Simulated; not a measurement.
# La2O2F2In2LuSi2, a composed functional: a self-consistent calculation at fixed positions

Program: an electronic-structure code (development build), plane waves with its own PAW datasets. The cell is a stack of two films. It was generated, and needn't be a real material.

## Input

Lengths are in Å, energies in eV and positions fractional. Keys for the starting density, mixing and convergence are left out.

```yaml
crystal:
  lattice:
    - [6.546631, 0.018493, -0.062715]
    - [-0.012219, -4.257775, 0.022337]
    - [-0.086212, -0.046474, 8.958511]
  atoms:
    - { symbol: La, position: [0.261773, 0.503035, 0.078084] }
    - { symbol: La, position: [0.722076, 0.922165, 0.293849] }
    - { symbol: O, position: [0.945988, 0.918587, 0.123604] }
    - { symbol: O, position: [0.930869, 0.418889, 0.312808] }
    - { symbol: F, position: [0.481508, 0.909239, 0.105871] }
    - { symbol: F, position: [0.497928, 0.404538, 0.329559] }
    - { symbol: In, position: [0.046489, 0.520164, 0.681141] }
    - { symbol: In, position: [0.724299, 0.022659, 0.883759] }
    - { symbol: Lu, position: [0.359741, 0.995508, 0.528353] }
    - { symbol: Si, position: [0.679575, 0.514746, 0.706049] }
    - { symbol: Si, position: [0.13235, 0.088186, 0.862319] }
kpoints:
  mp_grid: { grid: [3, 4, 2], shift: [0.0, 0.0, 0.5] }
magnetization:
  spin_polarized: false
scf:
  occupations: { method: fermi_dirac }
  lower_state_search: "off"
hamiltonian:
  pseudopotentials: { kind: paw }
  xc: { exchange: rpw86, correlation: pbe }
basis:
  ecutwfc: 420
```

## Result

- Free energy: -42784.4047 eV per cell, -3889.4913 eV per atom (its zero depends on the PAW datasets)
- Energy extrapolated to zero smearing: -42784.3222 eV per cell
- Valence electrons: 107
- k-points at the start of the run: 12
- Spin: not polarised

Electrons near each atom are the smooth valence density's integral over a sphere (radii in Å: La 1.40, O 0.95, F 0.96, In 1.40, Lu 1.40, Si 1.40). The spheres may overlap, only waves up to 11 Å⁻¹ are summed, and the values aren't ionic charges.

| Atom | Electrons |
|---|---|
| La 1 | 8.16 |
| La 2 | 8.35 |
| O 3 | 5.57 |
| O 4 | 5.48 |
| F 5 | 6.76 |
| F 6 | 6.68 |
| In 7 | 11.64 |
| In 8 | 11.45 |
| Lu 9 | 22.65 |
| Si 10 | 3.24 |
| Si 11 | 3.33 |

Long-wave Fourier components of the smooth valence density, as its integral over the cell times exp(-iG·r), in electrons:

| h k l | d, Å | Re | Im |
|---|---|---|---|
| 0 0 1 | 8.957 | -8.18 | -4.15 |
| 1 0 0 | 6.546 | -9.01 | -5.50 |
| 1 0 -1 | 5.334 | 4.51 | 5.99 |
| 1 0 1 | 5.237 | 13.8 | 23.1 |
| 0 0 2 | 4.479 | 3.72 | -8.12 |
| 0 1 0 | 4.258 | 18.8 | 2.33 |
| 0 1 1 | 3.861 | -0.43 | 4.46 |
| 0 1 -1 | 3.830 | -3.12 | 2.84 |
| 1 0 -2 | 3.730 | 4.18 | -18.6 |
| 1 0 2 | 3.664 | -38.5 | -24.4 |
| 1 -1 0 | 3.578 | -19.6 | 2.75 |
| 1 1 0 | 3.560 | -20.9 | 2.76 |
| 1 -1 -1 | 3.345 | 10.2 | 35.2 |
| 1 1 -1 | 3.310 | 10.9 | 27.3 |

This state isn't known to be the ground state.
